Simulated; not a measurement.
# Cr2As2, r2SCAN +U: a self-consistent calculation at fixed positions

Program: an electronic-structure code (development build), plane waves with its own PAW datasets. The cell is a known structure type with other elements put in, at an estimated volume. It was generated, and needn't be a real material.

## Input

Lengths are in Å, energies in eV and positions fractional. Keys for the starting density, mixing and convergence are left out.

```yaml
crystal:
  lattice:
    - [5.27210813, 2.63605406, 2.63605406]
    - [2.63605406, 5.27210813, 2.63605406]
    - [2.63605406, 2.63605406, 5.27210813]
  atoms:
    - { symbol: Cr, position: [0.0, 0.0, 0.0], spin: 3.0 }
    - { symbol: Cr, position: [0.5, 0.5, 0.5], spin: 3.0 }
    - { symbol: As, position: [0.25, 0.25, 0.25] }
    - { symbol: As, position: [0.75, 0.75, 0.75] }
kpoints:
  mp_grid: { grid: [6, 6, 6], shift: [0.5, 0.5, 0.5] }
magnetization:
  spin_polarized: true
scf:
  occupations: { method: fermi_dirac, width: 0.0275 }
hamiltonian:
  pseudopotentials: { kind: paw }
  xc: r2scan
  hubbard:
    projectors: all-electron-ortho-atomic
    sites: [{ species: Cr, l: d, u_eff: 3.09 }]
basis:
  ecutwfc: 500
```

## Result

- Free energy: -16492.4562 eV per cell, -4123.1141 eV per atom (its zero depends on the PAW datasets)
- Energy extrapolated to zero smearing: -16492.4525 eV per cell
- Valence electrons: 58
- k-points at the start of the run: 28
- Spin: collinear
- Total spin moment of the cell: about 6.4 μB

Electrons near each atom are the smooth valence density's integral over a sphere (radii in Å: Cr 1.40, As 1.40). The spheres may overlap, only waves up to 11 Å⁻¹ are summed, and the values aren't ionic charges. The spin moments are the program's own, from other spheres that don't overlap.

| Atom | Electrons | Spin moment, μB |
|---|---|---|
| Cr 1 | 13.09 | 3.51 |
| Cr 2 | 13.09 | 3.51 |
| As 3 | 14.25 | -0.43 |
| As 4 | 14.25 | -0.43 |

Long-wave Fourier components of the smooth valence density, as the integral over the cell of the density times exp(-iG·r), in electrons:

| h k l | d, Å | Re | Im |
|---|---|---|---|
| 1 0 1 | 3.044 | -1.46 | 0.00 |
| 0 1 1 | 3.044 | -1.46 | 0.00 |
| 1 1 0 | 3.044 | -1.46 | 0.00 |
| 2 2 2 | 3.044 | -1.46 | 0.00 |
| 2 1 1 | 2.636 | 35.5 | 0.00 |
| 1 1 2 | 2.636 | 35.5 | 0.00 |
| 1 2 1 | 2.636 | 35.5 | 0.00 |
| 1 0 -1 | 1.864 | 25.6 | 0.00 |
| 1 -1 0 | 1.864 | 25.6 | 0.00 |
| 0 1 -1 | 1.864 | 25.6 | 0.00 |
| 3 2 3 | 1.864 | 25.6 | 0.00 |
| 3 3 2 | 1.864 | 25.6 | 0.00 |
| 2 3 3 | 1.864 | 25.6 | 0.00 |
| 2 0 0 | 1.590 | -0.90 | 0.00 |

This state isn't known to be the ground state.
